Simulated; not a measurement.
# Se6B2Au2, r2SCAN: a self-consistent calculation at fixed positions

Program: an electronic-structure code (development build), plane waves with its own PAW datasets. The cell is a known structure type with other elements put in, at an estimated volume. It was generated, and needn't be a real material.

## Input

Lengths are in Å, energies in eV and positions fractional. Keys for the starting density, mixing and convergence are left out.

```yaml
crystal:
  lattice:
    - [-2.770454, 0.0, 6.257793]
    - [6.001805, 0.0, 0.0]
    - [1.615675, 5.893083, 3.128896]
  atoms:
    - { symbol: Se, position: [0.07831, 0.09689, 0.86722] }
    - { symbol: Se, position: [0.94553, 0.46411, 0.13278] }
    - { symbol: B, position: [0.7241, 0.8051, 0.0478] }
    - { symbol: B, position: [0.7719, 0.3529, 0.9522] }
    - { symbol: Se, position: [0.51661, 0.96001, 0.10538] }
    - { symbol: Se, position: [0.62199, 0.56539, 0.89462] }
    - { symbol: Se, position: [0.69343, 0.57983, 0.33474] }
    - { symbol: Se, position: [0.02817, 0.41457, 0.66526] }
    - { symbol: Au, position: [0.11348, 0.0855, 0.35108] }
    - { symbol: Au, position: [0.46456, 0.93658, 0.64892] }
kpoints:
  mp_grid: { grid: [3, 4, 3], shift: [0.5, 0.0, 0.0] }
magnetization:
  spin_polarized: false
scf:
  occupations: { method: cold, width: 0.0146 }
  lower_state_search: "off"
hamiltonian:
  pseudopotentials: { kind: paw }
  xc: r2scan
basis:
  ecutwfc: 500
```

## Result

- Free energy: -59506.0353 eV per cell, -5950.6035 eV per atom (its zero depends on the PAW datasets)
- Energy extrapolated to zero smearing: -59506.0351 eV per cell
- Valence electrons: 140
- k-points at the start of the run: 19
- Spin: not polarised

Electrons near each atom are the smooth valence density's integral over a sphere (radii in Å: Se 1.40, B 1.15, Au 1.40). The spheres may overlap, only waves up to 11 Å⁻¹ are summed, and the values aren't ionic charges.

| Atom | Electrons |
|---|---|
| Se 1 | 15.14 |
| Se 2 | 15.14 |
| B 3 | 3.20 |
| B 4 | 3.20 |
| Se 5 | 15.25 |
| Se 6 | 15.26 |
| Se 7 | 15.15 |
| Se 8 | 15.15 |
| Au 9 | 17.53 |
| Au 10 | 17.54 |

Long-wave Fourier components of the smooth valence density, as its integral over the cell times exp(-iG·r), in electrons:

| h k l | d, Å | Re | Im |
|---|---|---|---|
| 0 0 1 | 5.893 | 12.0 | 0.00 |
| 1 0 0 | 5.527 | 6.74 | 10.2 |
| 1 0 1 | 5.527 | 6.74 | 10.2 |
| 0 1 1 | 4.975 | -2.53 | 4.02 |
| 0 1 0 | 4.975 | 2.53 | -4.02 |
| 1 -1 -1 | 3.954 | 14.4 | 6.91 |
| 1 -1 1 | 3.954 | -14.4 | -6.91 |
| 1 0 2 | 3.327 | -13.0 | 14.3 |
| 1 0 -1 | 3.327 | -13.0 | 14.3 |
| 2 -1 0 | 3.238 | 22.4 | 6.23 |
| 2 -1 1 | 3.238 | -22.4 | -6.22 |
| 0 1 2 | 3.195 | 7.44 | 1.21 |
| 0 1 -1 | 3.195 | -7.44 | -1.21 |
| 2 0 1 | 3.129 | 8.07 | 12.8 |

This state isn't known to be the ground state.
